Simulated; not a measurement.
# NaBeH3, a composed functional: a self-consistent calculation at fixed positions

Program: an electronic-structure code (development build), plane waves with its own PAW datasets. The cell is a slab in vacuum. It was generated, and needn't be a real material.

## Input

Lengths are in Å, energies in eV and positions fractional. Keys for the starting density, mixing and convergence are left out.

```yaml
crystal:
  lattice:
    - [3.341298, 0.0, 0.0]
    - [-0.014616, 3.349672, 0.0]
    - [0.0, 0.0, 18.83224032]
  atoms:
    - { symbol: Na, position: [0.487265, 0.488448, 0.45728172] }
    - { symbol: Be, position: [0.010953, 0.034463, 0.54864637] }
    - { symbol: H, position: [0.46809, 0.015405, 0.54731938] }
    - { symbol: H, position: [0.953973, 0.576573, 0.53374963] }
    - { symbol: H, position: [0.028332, 0.97144, 0.45135363] }
kpoints:
  mp_grid: { grid: [5, 5, 1], shift: [0.5, 0.0, 0.0] }
magnetization:
  spin_polarized: false
scf:
  occupations: { method: fermi_dirac, width: 0.1132 }
  lower_state_search: "off"
hamiltonian:
  pseudopotentials: { kind: paw }
  xc:
    exchange: { pbe: { weight: 1.0, kappa: 0.924, mu: 0.1341 } }
    correlation: lyp
efield:
  axis: 3
  dipole_correction: true
  amplitude: -0.107
basis:
  ecutwfc: 420
```

## Result

- Free energy: -1612.8705 eV per cell, -322.5741 eV per atom (its zero depends on the PAW datasets)
- Energy extrapolated to zero smearing: -1612.8703 eV per cell
- Valence electrons: 14
- k-points at the start of the run: 13
- Spin: not polarised

Electrons near each atom are the smooth valence density's integral over a sphere (radii in Å: Na 1.40, Be 1.31, H 0.66). The spheres may overlap, only waves up to 11 Å⁻¹ are summed, and the values aren't ionic charges.

| Atom | Electrons |
|---|---|
| Na 1 | 8.34 |
| Be 2 | 1.76 |
| H 3 | 0.68 |
| H 4 | 0.68 |
| H 5 | 0.63 |

Long-wave Fourier components of the smooth valence density, as its integral over the cell times exp(-iG·r), in electrons:

| h k l | d, Å | Re | Im |
|---|---|---|---|
| 0 0 1 | 18.832 | -13.3 | -1.56 |
| 0 0 2 | 9.416 | 11.4 | 2.99 |
| 0 0 3 | 6.277 | -8.60 | -4.19 |
| 0 0 4 | 4.708 | 5.42 | 5.05 |
| 0 0 5 | 3.766 | -2.27 | -5.50 |
| 0 1 0 | 3.350 | -5.42 | -0.17 |
| 1 0 0 | 3.341 | -5.51 | -0.74 |
| 0 1 1 | 3.298 | 5.12 | 1.92 |
| 0 1 -1 | 3.298 | 5.38 | -1.59 |
| 1 0 1 | 3.290 | 5.13 | 2.30 |
| 1 0 -1 | 3.290 | 5.46 | -0.90 |
| 0 1 2 | 3.156 | -4.48 | -3.47 |
| 0 1 -2 | 3.156 | -4.99 | 3.19 |
| 1 0 2 | 3.149 | -4.36 | -3.64 |

This state isn't known to be the ground state.
